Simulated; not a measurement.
# B12, PBE: a self-consistent calculation at fixed positions

Program: an electronic-structure code (development build), plane waves with its own PAW datasets. The cell is disordered. It was generated, and needn't be a real material.

## Input

Lengths are in Å, energies in eV and positions fractional. Keys for the starting density, mixing and convergence are left out.

```yaml
crystal:
  lattice:
    - [4.422167, -0.365831, -0.898571]
    - [-0.325651, 4.607458, -0.204482]
    - [-0.131485, 0.779545, 4.578121]
  atoms:
    - { symbol: B, position: [0.13473, 0.646215, 0.58804] }
    - { symbol: B, position: [0.361977, 0.015734, 0.970266] }
    - { symbol: B, position: [0.150578, 0.317187, 0.348525] }
    - { symbol: B, position: [0.786682, 0.024536, 0.939994] }
    - { symbol: B, position: [0.455842, 0.380543, 0.720197] }
    - { symbol: B, position: [0.925909, 0.005439, 0.564517] }
    - { symbol: B, position: [0.815299, 0.643878, 0.807273] }
    - { symbol: B, position: [0.112329, 0.347253, 0.919649] }
    - { symbol: B, position: [0.113779, 0.723991, 0.168694] }
    - { symbol: B, position: [0.415638, 0.009031, 0.556103] }
    - { symbol: B, position: [0.558359, 0.699047, 0.394523] }
    - { symbol: B, position: [0.564093, 0.374623, 0.162492] }
kpoints:
  mp_grid: { grid: [4, 4, 4], shift: [0.0, 0.0, 0.0] }
magnetization:
  spin_polarized: false
scf:
  occupations: { method: fermi_dirac }
  lower_state_search: "off"
hamiltonian:
  pseudopotentials: { kind: paw }
  xc: pbe
basis:
  ecutwfc: 420
```

## Result

- Free energy: -1857.4405 eV per cell, -154.7867 eV per atom (its zero depends on the PAW datasets)
- Energy extrapolated to zero smearing: -1857.3924 eV per cell
- Valence electrons: 36
- k-points at the start of the run: 36
- Spin: not polarised

Electrons near each atom are the smooth valence density's integral over a sphere (radii in Å: B 1.15). The spheres may overlap, only waves up to 11 Å⁻¹ are summed, and the values aren't ionic charges.

| Atom | Electrons |
|---|---|
| B 1 | 3.01 |
| B 2 | 2.92 |
| B 3 | 2.91 |
| B 4 | 2.77 |
| B 5 | 3.12 |
| B 6 | 2.75 |
| B 7 | 3.06 |
| B 8 | 3.01 |
| B 9 | 2.90 |
| B 10 | 2.90 |
| B 11 | 2.79 |
| B 12 | 2.63 |

Long-wave Fourier components of the smooth valence density, as its integral over the cell times exp(-iG·r), in electrons:

| h k l | d, Å | Re | Im |
|---|---|---|---|
| 0 1 0 | 4.556 | -0.27 | 0.14 |
| 0 0 1 | 4.493 | -0.20 | 2.17 |
| 1 0 0 | 4.369 | -0.07 | -2.60 |
| 1 0 -1 | 3.554 | 1.74 | 0.58 |
| 0 1 1 | 3.365 | 0.26 | -0.89 |
| 1 -1 0 | 3.352 | 1.16 | -0.40 |
| 1 -1 -1 | 3.065 | -1.38 | -1.90 |
| 0 1 -1 | 3.056 | -0.08 | -2.48 |
| 1 1 0 | 2.987 | -1.51 | 1.95 |
| 1 0 1 | 2.833 | -0.59 | 1.31 |
| 1 1 -1 | 2.597 | 0.48 | 1.55 |
| 1 -1 1 | 2.421 | -0.07 | -0.47 |
| 1 1 1 | 2.391 | -1.19 | -0.58 |
| 0 2 0 | 2.278 | 0.50 | 0.06 |

This state isn't known to be the ground state.
